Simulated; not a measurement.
# Cl8Tl4, a composed functional: a self-consistent calculation at fixed positions

Program: an electronic-structure code (development build), plane waves with its own PAW datasets. The cell is a known structure type with other elements put in, at an estimated volume. It was generated, and needn't be a real material.

## Input

Lengths are in Å, energies in eV and positions fractional. Keys for the starting density, mixing and convergence are left out.

```yaml
crystal:
  lattice:
    - [7.344297, 0.0, 0.0]
    - [0.199652, 7.147828, 0.0]
    - [-2.104269, -0.478295, 6.656718]
  atoms:
    - { symbol: Cl, position: [0.301, 0.218, 0.164] }
    - { symbol: Cl, position: [0.699, 0.782, 0.836] }
    - { symbol: Tl, position: [0.0954, 0.236, 0.3811] }
    - { symbol: Tl, position: [0.9046, 0.764, 0.6189] }
    - { symbol: Cl, position: [0.823, 0.272, 0.101] }
    - { symbol: Cl, position: [0.177, 0.728, 0.899] }
    - { symbol: Cl, position: [0.372, 0.192, 0.668] }
    - { symbol: Cl, position: [0.628, 0.808, 0.332] }
    - { symbol: Cl, position: [0.896, 0.256, 0.588] }
    - { symbol: Cl, position: [0.104, 0.744, 0.412] }
    - { symbol: Tl, position: [0.4709, 0.5079, 0.2619] }
    - { symbol: Tl, position: [0.5291, 0.4921, 0.7381] }
kpoints:
  mp_grid: { grid: [3, 3, 3], shift: [0.0, 0.0, 0.5] }
magnetization:
  spin_polarized: false
scf:
  occupations: { method: fermi_dirac }
  lower_state_search: "off"
hamiltonian:
  pseudopotentials: { kind: paw }
  xc: { exchange: { rpw86: 0.26, rpbe: 0.74 }, correlation: pbesol }
basis:
  ecutwfc: 420
```

## Result

- Free energy: -54687.8326 eV per cell, -4557.3194 eV per atom (its zero depends on the PAW datasets)
- Energy extrapolated to zero smearing: -54687.7875 eV per cell
- Valence electrons: 108
- k-points at the start of the run: 14
- Spin: not polarised

Electrons near each atom are the smooth valence density's integral over a sphere (radii in Å: Cl 1.28, Tl 1.40). The spheres may overlap, only waves up to 11 Å⁻¹ are summed, and the values aren't ionic charges.

| Atom | Electrons |
|---|---|
| Cl 1 | 6.32 |
| Cl 2 | 6.32 |
| Tl 3 | 11.41 |
| Tl 4 | 11.41 |
| Cl 5 | 6.23 |
| Cl 6 | 6.23 |
| Cl 7 | 6.32 |
| Cl 8 | 6.32 |
| Cl 9 | 6.25 |
| Cl 10 | 6.25 |
| Tl 11 | 11.38 |
| Tl 12 | 11.38 |

Long-wave Fourier components of the smooth valence density, as its integral over the cell times exp(-iG·r), in electrons:

| h k l | d, Å | Re | Im |
|---|---|---|---|
| 0 1 0 | 7.129 | -15.8 | 0.00 |
| 1 0 0 | 7.004 | -0.83 | 0.00 |
| 0 0 1 | 6.657 | -18.0 | 0.00 |
| 1 0 -1 | 5.764 | -1.14 | 0.00 |
| 0 1 -1 | 5.049 | 12.0 | 0.00 |
| 1 1 0 | 5.009 | 4.44 | 0.00 |
| 1 -1 0 | 4.984 | 28.6 | 0.00 |
| 0 1 1 | 4.700 | -14.4 | 0.00 |
| 1 1 -1 | 4.635 | 16.7 | 0.00 |
| 1 -1 -1 | 4.344 | -25.0 | 0.00 |
| 1 0 1 | 4.233 | -20.4 | 0.00 |
| 1 -1 1 | 3.710 | 4.87 | 0.00 |
| 1 1 1 | 3.574 | -3.00 | 0.00 |
| 2 0 -1 | 3.571 | -7.38 | 0.00 |

This state isn't known to be the ground state.
